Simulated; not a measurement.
# HoCo3Si2, r2SCAN: a self-consistent calculation at fixed positions

Program: an electronic-structure code (development build), plane waves with its own PAW datasets. The cell is a known structure type with other elements put in, then strained and with its atoms displaced. It was generated, and needn't be a real material.

## Input

Lengths are in Å, energies in eV and positions fractional. Keys for the starting density, mixing and convergence are left out.

```yaml
crystal:
  lattice:
    - [5.25229, -0.088644, -0.039796]
    - [-2.702913, 4.701614, -0.099903]
    - [-0.023974, -0.083337, 3.323193]
  atoms:
    - { symbol: Ho, position: [0.974875, 0.98323, 0.040655] }
    - { symbol: Co, position: [0.511899, 0.997988, 0.482624] }
    - { symbol: Co, position: [0.533007, 0.513438, 0.468599] }
    - { symbol: Co, position: [0.007545, 0.493877, 0.523098] }
    - { symbol: Si, position: [0.339812, 0.68475, 0.987853] }
    - { symbol: Si, position: [0.65455, 0.326127, 0.028189] }
kpoints:
  mp_grid: { grid: [4, 4, 5], shift: [0.5, 0.5, 0.0] }
magnetization:
  spin_polarized: false
scf:
  occupations: { method: fermi_dirac }
  lower_state_search: standard
hamiltonian:
  pseudopotentials: { kind: paw }
  xc: r2scan
basis:
  ecutwfc: 500
```

## Result

- Free energy: -28002.9995 eV per cell, -4667.1666 eV per atom (its zero depends on the PAW datasets)
- Energy extrapolated to zero smearing: -28002.7873 eV per cell
- Valence electrons: 80
- k-points at the start of the run: 40
- Spin: not polarised

Electrons near each atom are the smooth valence density's integral over a sphere (radii in Å: Ho 1.40, Co 1.39, Si 1.40). The spheres may overlap, only waves up to 11 Å⁻¹ are summed, and the values aren't ionic charges.

| Atom | Electrons |
|---|---|
| Ho 1 | 18.99 |
| Co 2 | 17.37 |
| Co 3 | 17.28 |
| Co 4 | 17.28 |
| Si 5 | 4.17 |
| Si 6 | 4.26 |

Long-wave Fourier components of the smooth valence density, as its integral over the cell times exp(-iG·r), in electrons:

| h k l | d, Å | Re | Im |
|---|---|---|---|
| 0 1 0 | 4.651 | 0.01 | 2.75 |
| 1 -1 0 | 4.640 | -0.39 | 1.51 |
| 1 0 0 | 4.507 | -0.36 | 6.07 |
| 0 0 1 | 3.320 | -22.6 | -5.99 |
| 0 1 -1 | 2.770 | 22.9 | 4.53 |
| 1 0 -1 | 2.724 | 21.4 | -3.19 |
| 1 -1 1 | 2.714 | 23.0 | -5.94 |
| 1 -2 0 | 2.710 | 1.94 | -0.28 |
| 1 -1 -1 | 2.685 | 23.6 | 5.90 |
| 0 1 1 | 2.639 | 23.1 | -3.14 |
| 1 1 0 | 2.631 | 0.84 | 0.64 |
| 1 0 1 | 2.625 | 23.6 | 1.45 |
| 2 -1 0 | 2.625 | 2.06 | 6.19 |
| 0 2 0 | 2.325 | 42.5 | 1.65 |

This state isn't known to be the ground state.
